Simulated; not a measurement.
# Cs2As, a composed functional: a self-consistent calculation at fixed positions

Program: an electronic-structure code (development build), plane waves with its own PAW datasets. The cell is a known structure type with other elements put in, at an estimated volume. It was generated, and needn't be a real material.

## Input

Lengths are in Å, energies in eV and positions fractional. Keys for the starting density, mixing and convergence are left out.

```yaml
crystal:
  lattice:
    - [0.0, 3.791977, 3.791977]
    - [3.791977, 0.0, 3.791977]
    - [3.791977, 3.791977, 0.0]
  atoms:
    - { symbol: Cs, position: [0.25, 0.25, 0.25] }
    - { symbol: Cs, position: [0.75, 0.75, 0.75] }
    - { symbol: As, position: [0.0, 0.0, 0.0] }
kpoints:
  mp_grid: { grid: [3, 3, 3], shift: [0, 0, 0] }
magnetization:
  spin_polarized: false
scf:
  occupations: { method: fermi_dirac, width: 0.0902 }
hamiltonian:
  pseudopotentials: { kind: paw }
  xc:
    exchange: hjs_pbesol
    correlation: pbesol
    exx: { coeff: 0.262, omega: 0.296 }
basis:
  ecutwfc: 420
```

## Result

The hybrid ran on the mesh above. Its free energy and density were then corrected to a 4×4×4 mesh, by adding the change that a PBEsol run showed between the two meshes.

- Free energy: -16056.0207 eV per cell, -5352.0069 eV per atom (its zero depends on the PAW datasets)
- Valence electrons: 33
- k-points at the start of the run: 4
- Spin: not polarised

Electrons near each atom are the smooth valence density's integral over a sphere (radii in Å: Cs 1.40, As 1.40). The spheres may overlap, only waves up to 11 Å⁻¹ are summed, and the values aren't ionic charges.

| Atom | Electrons |
|---|---|
| Cs 1 | 6.75 |
| Cs 2 | 6.75 |
| As 3 | 14.03 |

Long-wave Fourier components of the smooth valence density, as its integral over the cell times exp(-iG·r), in electrons:

| h k l | d, Å | Re | Im |
|---|---|---|---|
| 0 0 1 | 4.379 | 12.5 | 0.00 |
| 0 1 0 | 4.379 | 12.5 | 0.00 |
| 1 0 0 | 4.379 | 12.5 | 0.00 |
| 1 1 1 | 4.379 | 12.5 | 0.00 |
| 0 1 1 | 3.792 | 2.84 | 0.00 |
| 1 0 1 | 3.792 | 2.84 | 0.00 |
| 1 1 0 | 3.792 | 2.84 | 0.00 |
| 0 1 -1 | 2.681 | 13.8 | 0.00 |
| 1 0 -1 | 2.681 | 13.8 | 0.00 |
| 1 1 2 | 2.681 | 13.8 | 0.00 |
| 1 2 1 | 2.681 | 13.8 | 0.00 |
| 1 -1 0 | 2.681 | 13.8 | 0.00 |
| 2 1 1 | 2.681 | 13.8 | 0.00 |
| 0 1 2 | 2.287 | 8.07 | 0.00 |

This state isn't known to be the ground state.
